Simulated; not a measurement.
# Pd3, a composed functional: a self-consistent calculation at fixed positions

Program: an electronic-structure code (development build), plane waves with its own PAW datasets. The cell is a crystal's, with a point defect. It was generated, and needn't be a real material.

## Input

Lengths are in Å, energies in eV and positions fractional. Keys for the starting density, mixing and convergence are left out.

```yaml
crystal:
  lattice:
    - [3.780371, -0.034883, 0.036528]
    - [-0.034883, 4.07339, -0.01754]
    - [0.036528, -0.01754, 4.218269]
  atoms:
    - { symbol: Pd, position: [0.990837, 0.530212, 0.485833] }
    - { symbol: Pd, position: [0.516024, 0.984456, 0.495941] }
    - { symbol: Pd, position: [0.539539, 0.463357, 0.011377] }
kpoints:
  mp_grid: { grid: [3, 3, 3], shift: [0, 0, 0] }
magnetization:
  spin_polarized: false
scf:
  occupations: { method: methfessel_paxton, width: 0.0238 }
hamiltonian:
  pseudopotentials: { kind: paw }
  xc: { exchange: pbesol, correlation: pbesol, exx: { coeff: 0.336 } }
basis:
  ecutwfc: 420
```

## Result

The hybrid ran on the mesh above. Its free energy and density were then corrected to a 5×5×4 mesh, by adding the change that a PBEsol run showed between the two meshes.

- Free energy: -20800.0471 eV per cell, -6933.3490 eV per atom (its zero depends on the PAW datasets)
- Valence electrons: 54
- k-points at the start of the run: 14
- Spin: not polarised

Electrons near each atom are the smooth valence density's integral over a sphere (radii in Å: Pd 1.40). The spheres may overlap, only waves up to 11 Å⁻¹ are summed, and the values aren't ionic charges.

| Atom | Electrons |
|---|---|
| Pd 1 | 17.14 |
| Pd 2 | 17.09 |
| Pd 3 | 17.03 |

Long-wave Fourier components of the smooth valence density, as its integral over the cell times exp(-iG·r), in electrons:

| h k l | d, Å | Re | Im |
|---|---|---|---|
| 0 0 1 | 4.218 | -14.2 | -2.67 |
| 0 1 0 | 4.073 | -13.4 | 0.82 |
| 1 0 0 | 3.780 | -13.0 | 5.48 |
| 0 1 -1 | 2.942 | -11.3 | -7.40 |
| 0 1 1 | 2.918 | -11.2 | -4.34 |
| 1 0 1 | 2.841 | -10.4 | 1.03 |
| 1 -1 0 | 2.795 | -11.6 | -5.59 |
| 1 0 -1 | 2.790 | -10.8 | 0.86 |
| 1 1 0 | 2.746 | -10.7 | 1.23 |
| 1 -1 1 | 2.351 | 25.6 | -3.36 |
| 1 -1 -1 | 2.310 | 26.0 | -4.16 |
| 1 1 1 | 2.309 | 27.0 | -1.00 |
| 1 1 -1 | 2.293 | 26.6 | -1.74 |
| 0 0 2 | 2.109 | 23.9 | 0.67 |

This state isn't known to be the ground state.
